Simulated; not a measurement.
# Zr4C2S2, r2SCAN: a self-consistent calculation at fixed positions

Program: an electronic-structure code (development build), plane waves with its own PAW datasets. The cell matches entry 9008972 of the Crystallography Open Database, at 1.003 times its volume per atom.

## Input

Lengths are in Å, energies in eV and positions fractional. Keys for the starting density, mixing and convergence are left out.

```yaml
crystal:
  lattice:
    - [1.699583, 2.943762, 0.0]
    - [-1.699583, 2.943762, 0.0]
    - [0.0, 0.0, 12.121293]
  atoms:
    - { symbol: Zr, position: [0.33333, 0.33334, 0.099] }
    - { symbol: Zr, position: [0.66666, 0.66667, 0.599] }
    - { symbol: Zr, position: [0.33333, 0.33334, 0.401] }
    - { symbol: Zr, position: [0.66667, 0.66667, 0.901] }
    - { symbol: C, position: [0.0, 0.0, 0.0] }
    - { symbol: C, position: [0.0, 0.0, 0.5] }
    - { symbol: S, position: [0.66667, 0.66666, 0.25] }
    - { symbol: S, position: [0.33334, 0.33333, 0.75] }
kpoints:
  mp_grid: { grid: [6, 6, 2], shift: [0.0, 0.0, 0.5] }
magnetization:
  spin_polarized: false
scf:
  occupations: { method: fermi_dirac }
  lower_state_search: "off"
hamiltonian:
  pseudopotentials: { kind: paw }
  xc: r2scan
basis:
  ecutwfc: 500
```

## Result

- Free energy: -19107.5448 eV per cell, -2388.4431 eV per atom (its zero depends on the PAW datasets)
- Energy extrapolated to zero smearing: -19107.5215 eV per cell
- Valence electrons: 68
- k-points at the start of the run: 7
- Spin: not polarised

Electrons near each atom are the smooth valence density's integral over a sphere (radii in Å: Zr 1.40, C 1.06, S 1.32). The spheres may overlap, only waves up to 11 Å⁻¹ are summed, and the values aren't ionic charges.

| Atom | Electrons |
|---|---|
| Zr 1 | 10.25 |
| Zr 2 | 10.25 |
| Zr 3 | 10.25 |
| Zr 4 | 10.25 |
| C 5 | 3.95 |
| C 6 | 3.95 |
| S 7 | 5.61 |
| S 8 | 5.61 |

Long-wave Fourier components of the smooth valence density, as its integral over the cell times exp(-iG·r), in electrons:

| h k l | d, Å | Re | Im |
|---|---|---|---|
| 0 0 2 | 6.061 | 10.1 | 0.00 |
| 0 0 4 | 3.030 | -8.42 | 0.00 |
| 0 1 0 | 2.944 | -9.30 | 0.00 |
| 1 0 0 | 2.944 | -9.30 | 0.00 |
| 1 1 0 | 2.944 | -9.30 | 0.00 |
| 0 1 1 | 2.861 | -7.03 | 0.00 |
| 0 1 -1 | 2.861 | 7.03 | 0.00 |
| 1 0 1 | 2.861 | -7.03 | 0.00 |
| 1 0 -1 | 2.861 | 7.03 | 0.00 |
| 1 1 1 | 2.861 | 7.03 | 0.00 |
| 1 1 -1 | 2.861 | -7.03 | 0.00 |
| 0 1 2 | 2.648 | 3.02 | 0.00 |
| 0 1 -2 | 2.648 | 3.02 | 0.00 |
| 1 0 2 | 2.648 | 3.02 | 0.00 |

This state isn't known to be the ground state.
